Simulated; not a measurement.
# S4Cu2, a composed functional: a self-consistent calculation at fixed positions

Program: an electronic-structure code (development build), plane waves with its own PAW datasets. The cell is a known structure type with other elements put in, at an estimated volume. It was generated, and needn't be a real material.

## Input

Lengths are in Å, energies in eV and positions fractional. Keys for the starting density, mixing and convergence are left out.

```yaml
crystal:
  lattice:
    - [5.61451809, 0.0, 0.0]
    - [0.0, 5.61451809, 0.0]
    - [0.0, 0.0, 3.72345054]
  atoms:
    - { symbol: S, position: [0.30369, 0.30369, 0.0], spin: 0.0 }
    - { symbol: S, position: [0.19631, 0.80369, 0.5], spin: 0.0 }
    - { symbol: S, position: [0.69631, 0.69631, 0.0], spin: 0.0 }
    - { symbol: S, position: [0.80369, 0.19631, 0.5], spin: 0.0 }
    - { symbol: Cu, position: [0.0, 0.0, 0.0], spin: 1.0 }
    - { symbol: Cu, position: [0.5, 0.5, 0.5], spin: -1.0 }
kpoints:
  mp_grid: { grid: [2, 2, 3], shift: [0, 0, 0] }
magnetization:
  spin_polarized: true
scf:
  occupations: { method: fermi_dirac }
hamiltonian:
  pseudopotentials: { kind: paw }
  xc: { exchange: pbe, correlation: pbe, exx: { coeff: 0.231 } }
basis:
  ecutwfc: 420
```

## Result

The hybrid ran on the mesh above. Its free energy and density were then corrected to a 3×3×5 mesh, by adding the change that a PBE run showed between the two meshes.

- Free energy: -16855.5878 eV per cell, -2809.2646 eV per atom (its zero depends on the PAW datasets)
- Valence electrons: 62
- k-points at the start of the run: 6
- Spin: collinear
- Total spin moment of the cell: about -0.6 μB

Electrons near each atom are the smooth valence density's integral over a sphere (radii in Å: S 1.32, Cu 1.40). The spheres may overlap, only waves up to 11 Å⁻¹ are summed, and the values aren't ionic charges. The spin moments are the program's own, from other spheres that don't overlap.

| Atom | Electrons | Spin moment, μB |
|---|---|---|
| S 1 | 5.06 | -0.07 |
| S 2 | 5.06 | -0.07 |
| S 3 | 5.06 | -0.07 |
| S 4 | 5.06 | -0.07 |
| Cu 5 | 18.59 | -0.10 |
| Cu 6 | 18.59 | -0.10 |

Long-wave Fourier components of the smooth valence density, as its integral over the cell times exp(-iG·r), in electrons:

| h k l | d, Å | Re | Im |
|---|---|---|---|
| 1 1 0 | 3.970 | 33.4 | 0.00 |
| 1 -1 0 | 3.970 | 33.4 | 0.00 |
| 0 1 1 | 3.103 | 25.8 | 0.00 |
| 0 1 -1 | 3.103 | 25.8 | 0.00 |
| 1 0 1 | 3.103 | 25.8 | 0.00 |
| 1 0 -1 | 3.103 | 25.8 | 0.00 |
| 0 2 0 | 2.807 | 21.3 | 0.00 |
| 2 0 0 | 2.807 | 21.3 | 0.00 |
| 1 1 1 | 2.716 | -7.39 | 0.00 |
| 1 1 -1 | 2.716 | -7.39 | 0.00 |
| 1 -1 1 | 2.716 | 7.39 | 0.00 |
| 1 -1 -1 | 2.716 | 7.39 | 0.00 |
| 1 2 0 | 2.511 | 4.12 | 0.00 |
| 1 -2 0 | 2.511 | -4.12 | 0.00 |

This state isn't known to be the ground state.
